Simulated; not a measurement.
# Se2TlNi2, a composed functional: a self-consistent calculation at fixed positions

Program: an electronic-structure code (development build), plane waves with its own PAW datasets. The cell is a known structure type with other elements put in, at an estimated volume. It was generated, and needn't be a real material.

## Input

Lengths are in Å, energies in eV and positions fractional. Keys for the starting density, mixing and convergence are left out.

```yaml
crystal:
  lattice:
    - [0.0, 3.862176, 0.0]
    - [3.862176, 0.0, 0.0]
    - [1.931088, 1.931088, -6.687831]
  atoms:
    - { symbol: Se, position: [0.3474, 0.3474, 0.3052], spin: 0.0 }
    - { symbol: Se, position: [0.6526, 0.6526, 0.6948], spin: 0.0 }
    - { symbol: Tl, position: [0.0, 0.0, 0.0], spin: 0.0 }
    - { symbol: Ni, position: [0.75, 0.25, 0.5], spin: 2.0 }
    - { symbol: Ni, position: [0.25, 0.75, 0.5], spin: 2.0 }
kpoints:
  mp_grid: { grid: [5, 5, 3], shift: [0, 0, 0] }
magnetization:
  spin_polarized: true
scf:
  occupations: { method: gaussian, width: 0.0311 }
hamiltonian:
  pseudopotentials: { kind: paw }
  xc:
    exchange: pbe
    correlation: pbe
    exx: { coeff: 0.174, omega: 0.308 }
basis:
  ecutwfc: 420
```

## Result

- Free energy: -34064.5339 eV per cell, -6812.9068 eV per atom (its zero depends on the PAW datasets)
- Energy extrapolated to zero smearing: -34064.5335 eV per cell
- Valence electrons: 81
- k-points at the start of the run: 24
- Spin: collinear
- Total spin moment of the cell: about 2.2 μB

Electrons near each atom are the smooth valence density's integral over a sphere (radii in Å: Se 1.40, Tl 1.40, Ni 1.38). The spheres may overlap, only waves up to 11 Å⁻¹ are summed, and the values aren't ionic charges. The spin moments are the program's own, from other spheres that don't overlap.

| Atom | Electrons | Spin moment, μB |
|---|---|---|
| Se 1 | 15.27 | 0.14 |
| Se 2 | 15.27 | 0.14 |
| Tl 3 | 11.15 | 0.02 |
| Ni 4 | 17.91 | 0.92 |
| Ni 5 | 17.91 | 0.92 |

Long-wave Fourier components of the smooth valence density, as the integral over the cell of the density times exp(-iG·r), in electrons:

| h k l | d, Å | Re | Im |
|---|---|---|---|
| 0 0 1 | 6.688 | -32.5 | 0.00 |
| 0 1 0 | 3.711 | -5.74 | 0.00 |
| 0 1 1 | 3.711 | -5.74 | 0.00 |
| 1 0 0 | 3.711 | -5.74 | 0.00 |
| 1 0 1 | 3.711 | -5.74 | 0.00 |
| 0 0 2 | 3.344 | 18.3 | 0.00 |
| 0 1 2 | 2.919 | 27.3 | 0.00 |
| 0 1 -1 | 2.919 | 27.3 | 0.00 |
| 1 0 2 | 2.919 | 27.3 | 0.00 |
| 1 0 -1 | 2.919 | 27.3 | 0.00 |
| 1 1 1 | 2.731 | 0.68 | 0.00 |
| 1 -1 0 | 2.731 | 0.67 | 0.00 |
| 1 1 0 | 2.528 | 24.0 | 0.00 |
| 1 1 2 | 2.528 | 24.0 | 0.00 |

This state isn't known to be the ground state.
